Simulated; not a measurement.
# Pt3ZnHf2, PBEsol with spin-orbit coupling: a self-consistent calculation at fixed positions

Program: an electronic-structure code (development build), plane waves with its own PAW datasets. The cell is a known structure type with other elements put in, at an estimated volume, with no exact symmetry. It was generated, and needn't be a real material.

## Input

Lengths are in Å, energies in eV and positions fractional. Keys for the starting density, mixing and convergence are left out.

```yaml
crystal:
  lattice:
    - [3.62731809, 0.02253152, -0.00878057]
    - [0.02253152, 3.63906416, -0.0309855]
    - [-0.01924447, -0.06790803, 8.07096392]
  atoms:
    - { symbol: Pt, position: [0.448016, 0.505782, 0.009489] }
    - { symbol: Zn, position: [0.983973, 0.946184, 0.98514] }
    - { symbol: Hf, position: [0.002599, 0.45362, 0.734161] }
    - { symbol: Hf, position: [0.557713, 0.00545, 0.267475] }
    - { symbol: Pt, position: [0.033675, 0.479779, 0.394261] }
    - { symbol: Pt, position: [0.499933, 0.027787, 0.61958] }
kpoints:
  mp_grid: { grid: [5, 5, 3], shift: [0.5, 0.0, 0.0] }
magnetization:
  noncollinear: true
  spin_orbit: true
scf:
  occupations: { method: fermi_dirac }
hamiltonian:
  pseudopotentials: { kind: paw_fr }
  xc: pbesol
basis:
  ecutwfc: 420
```

## Result

- Free energy: -71769.8676 eV per cell, -11961.6446 eV per atom (its zero depends on the PAW datasets)
- Energy extrapolated to zero smearing: -71769.8126 eV per cell
- Valence electrons: 118
- k-points at the start of the run: 38
- Spin: spinor wavefunctions, with every site's spin moment under 0.01 μB

Electrons near each atom are the smooth valence density's integral over a sphere (radii in Å: Pt 1.40, Zn 1.40, Hf 1.40). The spheres may overlap, only waves up to 11 Å⁻¹ are summed, and the values aren't ionic charges.

| Atom | Electrons |
|---|---|
| Pt 1 | 17.17 |
| Zn 2 | 11.76 |
| Hf 3 | 24.20 |
| Hf 4 | 24.05 |
| Pt 5 | 17.05 |
| Pt 6 | 17.11 |

Long-wave Fourier components of the smooth valence density, as its integral over the cell times exp(-iG·r), in electrons:

| h k l | d, Å | Re | Im |
|---|---|---|---|
| 0 0 1 | 8.070 | -2.53 | 1.20 |
| 0 0 2 | 4.035 | -12.9 | 0.26 |
| 0 1 0 | 3.639 | -3.23 | -6.55 |
| 1 0 0 | 3.627 | -1.76 | 0.79 |
| 0 1 -1 | 3.338 | -7.96 | 26.0 |
| 1 0 -1 | 3.314 | -7.78 | -23.4 |
| 1 0 1 | 3.303 | 2.17 | 20.1 |
| 0 1 1 | 3.296 | 1.90 | -12.5 |
| 0 1 -2 | 2.725 | -2.85 | 17.6 |
| 1 0 -2 | 2.704 | -1.02 | -23.2 |
| 1 0 2 | 2.691 | -0.74 | 6.87 |
| 0 0 3 | 2.690 | 37.3 | -1.06 |
| 0 1 2 | 2.680 | -6.26 | -2.09 |
| 1 1 0 | 2.585 | -31.9 | 10.1 |

This state isn't known to be the ground state.
